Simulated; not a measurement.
# TiO3La, r2SCAN with spin-orbit coupling: a self-consistent calculation at fixed positions

Program: an electronic-structure code (development build), plane waves with its own PAW datasets. The cell is a known structure type with other elements put in, at an estimated volume. It was generated, and needn't be a real material.

## Input

Lengths are in Å, energies in eV and positions fractional. Keys for the starting density, mixing and convergence are left out.

```yaml
crystal:
  lattice:
    - [3.92196, 0.0, 0.0]
    - [0.0, 3.92196, 0.0]
    - [0.0, 0.0, 3.92196]
  atoms:
    - { symbol: Ti, position: [0.5, 0.5, 0.5] }
    - { symbol: O, position: [0.5, 0.5, 0.0] }
    - { symbol: O, position: [0.0, 0.5, 0.5] }
    - { symbol: O, position: [0.5, 0.0, 0.5] }
    - { symbol: La, position: [0.0, 0.0, 0.0] }
kpoints:
  mp_grid: { grid: [5, 5, 5], shift: [0.5, 0.5, 0.5] }
magnetization:
  noncollinear: true
  spin_orbit: true
scf:
  occupations: { method: fermi_dirac }
hamiltonian:
  pseudopotentials: { kind: paw_fr }
  xc: r2scan
basis:
  ecutwfc: 500
```

## Result

- Free energy: -10469.5978 eV per cell, -2093.9196 eV per atom (its zero depends on the PAW datasets)
- Energy extrapolated to zero smearing: -10469.5794 eV per cell
- Valence electrons: 41
- k-points at the start of the run: 10
- Spin: spinor wavefunctions, with every site's spin moment under 0.01 μB

Electrons near each atom are the smooth valence density's integral over a sphere (radii in Å: Ti 1.40, O 0.95, La 1.40). The spheres may overlap, only waves up to 11 Å⁻¹ are summed, and the values aren't ionic charges.

| Atom | Electrons |
|---|---|
| Ti 1 | 12.16 |
| O 2 | 5.79 |
| O 3 | 5.79 |
| O 4 | 5.79 |
| La 5 | 8.11 |

Long-wave Fourier components of the smooth valence density, as its integral over the cell times exp(-iG·r), in electrons:

| h k l | d, Å | Re | Im |
|---|---|---|---|
| 0 0 1 | 3.922 | -8.05 | 0.00 |
| 0 1 0 | 3.922 | -8.05 | 0.00 |
| 1 0 0 | 3.922 | -8.05 | 0.00 |
| 0 1 1 | 2.773 | 5.98 | 0.00 |
| 0 1 -1 | 2.773 | 5.98 | 0.00 |
| 1 0 1 | 2.773 | 5.98 | 0.00 |
| 1 0 -1 | 2.773 | 5.98 | 0.00 |
| 1 1 0 | 2.773 | 5.98 | 0.00 |
| 1 -1 0 | 2.773 | 5.98 | 0.00 |
| 1 1 1 | 2.264 | 7.33 | 0.00 |
| 1 1 -1 | 2.264 | 7.33 | 0.00 |
| 1 -1 1 | 2.264 | 7.33 | 0.00 |
| 1 -1 -1 | 2.264 | 7.33 | 0.00 |
| 0 0 2 | 1.961 | 14.9 | 0.00 |

This state isn't known to be the ground state.
